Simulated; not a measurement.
# Cr3In3Ho3, r2SCAN: a self-consistent calculation at fixed positions

Program: an electronic-structure code (development build), plane waves with its own PAW datasets. The cell is a known structure type with other elements put in, at an estimated volume. It was generated, and needn't be a real material.

## Input

Lengths are in Å, energies in eV and positions fractional. Keys for the starting density, mixing and convergence are left out.

```yaml
crystal:
  lattice:
    - [3.74121, 6.479963, 0.0]
    - [-3.74121, 6.479963, 0.0]
    - [0.0, 0.0, 3.810158]
  atoms:
    - { symbol: Cr, position: [0.0, 0.0, 0.5], spin: 3.0 }
    - { symbol: In, position: [0.74116, 0.25884, 0.0] }
    - { symbol: In, position: [0.25884, 0.0, 0.0] }
    - { symbol: In, position: [0.0, 0.74116, 0.0] }
    - { symbol: Ho, position: [0.40473, 0.59527, 0.5], spin: -4.0 }
    - { symbol: Ho, position: [0.59527, 0.0, 0.5], spin: -4.0 }
    - { symbol: Ho, position: [0.0, 0.40473, 0.5], spin: -4.0 }
    - { symbol: Cr, position: [0.3333, 0.3334, 0.0], spin: 3.0 }
    - { symbol: Cr, position: [0.6667, 0.6666, 0.0], spin: 3.0 }
kpoints:
  mp_grid: { grid: [3, 3, 5], shift: [0.0, 0.0, 0.5] }
magnetization:
  spin_polarized: true
scf:
  occupations: { method: fermi_dirac, width: 0.0607 }
hamiltonian:
  pseudopotentials: { kind: paw }
  xc: r2scan
basis:
  ecutwfc: 500
```

## Result

- Free energy: -60980.3396 eV per cell, -6775.5933 eV per atom (its zero depends on the PAW datasets)
- Energy extrapolated to zero smearing: -60980.3014 eV per cell
- Valence electrons: 144
- k-points at the start of the run: 23 (the crystal's symmetry wasn't imposed)
- Spin: collinear
- Total spin moment of the cell: about 0.5 μB

Electrons near each atom are the smooth valence density's integral over a sphere (radii in Å: Cr 1.40, In 1.40, Ho 1.40). The spheres may overlap, only waves up to 11 Å⁻¹ are summed, and the values aren't ionic charges. The spin moments are the program's own, from other spheres that don't overlap.

| Atom | Electrons | Spin moment, μB |
|---|---|---|
| Cr 1 | 13.35 | 3.71 |
| In 2 | 11.73 | 0.01 |
| In 3 | 11.73 | 0.01 |
| In 4 | 11.73 | 0.01 |
| Ho 5 | 18.87 | -3.90 |
| Ho 6 | 18.87 | -3.90 |
| Ho 7 | 18.87 | -3.90 |
| Cr 8 | 13.25 | 3.70 |
| Cr 9 | 13.25 | 3.70 |

Long-wave Fourier components of the smooth valence density, as its integral over the cell times exp(-iG·r), in electrons:

| h k l | d, Å | Re | Im |
|---|---|---|---|
| 0 1 0 | 6.480 | -2.11 | 0.00 |
| 1 0 0 | 6.480 | -2.10 | 0.00 |
| 1 1 0 | 6.480 | -2.10 | 0.00 |
| 0 0 1 | 3.810 | -8.42 | 0.00 |
| 1 -1 0 | 3.741 | 2.32 | 12.6 |
| 1 2 0 | 3.741 | 2.32 | 12.6 |
| 2 1 0 | 3.741 | 2.32 | -12.6 |
| 0 1 1 | 3.284 | -3.34 | 0.00 |
| 0 1 -1 | 3.284 | -3.34 | 0.00 |
| 1 0 1 | 3.284 | -3.33 | 0.00 |
| 1 0 -1 | 3.284 | -3.33 | 0.00 |
| 1 1 1 | 3.284 | -3.33 | 0.00 |
| 1 1 -1 | 3.284 | -3.33 | 0.00 |
| 0 2 0 | 3.240 | 16.4 | 0.00 |

This state isn't known to be the ground state. An open f shell has many self-consistent states, and a run often ends in a higher one.
